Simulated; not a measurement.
# Cu4Ag4Se4, r2SCAN: a self-consistent calculation at fixed positions

Program: an electronic-structure code (development build), plane waves with its own PAW datasets. The cell is disordered. It was generated, and needn't be a real material.

## Input

Lengths are in Å, energies in eV and positions fractional. Keys for the starting density, mixing and convergence are left out.

```yaml
crystal:
  lattice:
    - [6.868459, -0.444829, -0.183192]
    - [0.262832, 5.490858, 0.09914]
    - [1.195428, 0.578298, 5.638529]
  atoms:
    - { symbol: Cu, position: [0.52151, 0.685231, 0.509168] }
    - { symbol: Cu, position: [0.468412, 0.381221, 0.978321] }
    - { symbol: Cu, position: [0.536669, 0.168791, 0.483108] }
    - { symbol: Cu, position: [0.471016, 0.900392, 0.007011] }
    - { symbol: Ag, position: [0.183556, 0.289243, 0.368269] }
    - { symbol: Ag, position: [0.112314, 0.581413, 0.967919] }
    - { symbol: Ag, position: [0.869258, 0.037687, 0.210119] }
    - { symbol: Ag, position: [0.833293, 0.213592, 0.743997] }
    - { symbol: Se, position: [0.071044, 0.849728, 0.574236] }
    - { symbol: Se, position: [0.87911, 0.57129, 0.384504] }
    - { symbol: Se, position: [0.180782, 0.127946, 0.869583] }
    - { symbol: Se, position: [0.769469, 0.668671, 0.838073] }
kpoints:
  mp_grid: { grid: [3, 4, 3], shift: [0.0, 0.0, 0.0] }
magnetization:
  spin_polarized: false
scf:
  occupations: { method: methfessel_paxton, width: 0.0602 }
  lower_state_search: "off"
hamiltonian:
  pseudopotentials: { kind: paw }
  xc: r2scan
basis:
  ecutwfc: 500
```

## Result

- Free energy: -78847.4548 eV per cell, -6570.6212 eV per atom (its zero depends on the PAW datasets)
- Energy extrapolated to zero smearing: -78847.4549 eV per cell
- Valence electrons: 216
- k-points at the start of the run: 19
- Spin: not polarised

Electrons near each atom are the smooth valence density's integral over a sphere (radii in Å: Cu 1.40, Ag 1.40, Se 1.40). The spheres may overlap, only waves up to 11 Å⁻¹ are summed, and the values aren't ionic charges.

| Atom | Electrons |
|---|---|
| Cu 1 | 18.18 |
| Cu 2 | 18.40 |
| Cu 3 | 18.27 |
| Cu 4 | 18.26 |
| Ag 5 | 18.15 |
| Ag 6 | 18.19 |
| Ag 7 | 18.11 |
| Ag 8 | 18.17 |
| Se 9 | 15.23 |
| Se 10 | 15.22 |
| Se 11 | 15.18 |
| Se 12 | 15.19 |

Long-wave Fourier components of the smooth valence density, as the integral over the cell of the density times exp(-iG·r), in electrons:

| h k l | d, Å | Re | Im |
|---|---|---|---|
| 1 0 0 | 6.775 | 2.16 | 5.37 |
| 0 0 1 | 5.655 | 2.47 | 11.5 |
| 0 1 0 | 5.449 | 2.78 | -9.34 |
| 1 0 1 | 4.778 | -7.65 | -14.5 |
| 1 -1 0 | 4.332 | 10.4 | -0.06 |
| 0 1 1 | 4.212 | -7.63 | -1.17 |
| 1 1 0 | 4.165 | -12.4 | 2.39 |
| 1 0 -1 | 4.006 | 0.70 | -11.8 |
| 1 1 1 | 3.751 | 10.6 | 19.6 |
| 0 1 -1 | 3.688 | 2.70 | 2.55 |
| 1 -1 1 | 3.453 | 10.8 | 5.08 |
| 1 -1 -1 | 3.425 | -17.1 | 12.0 |
| 2 0 0 | 3.388 | 31.0 | -1.29 |
| 2 0 1 | 3.164 | 1.60 | 3.44 |

This state isn't known to be the ground state.
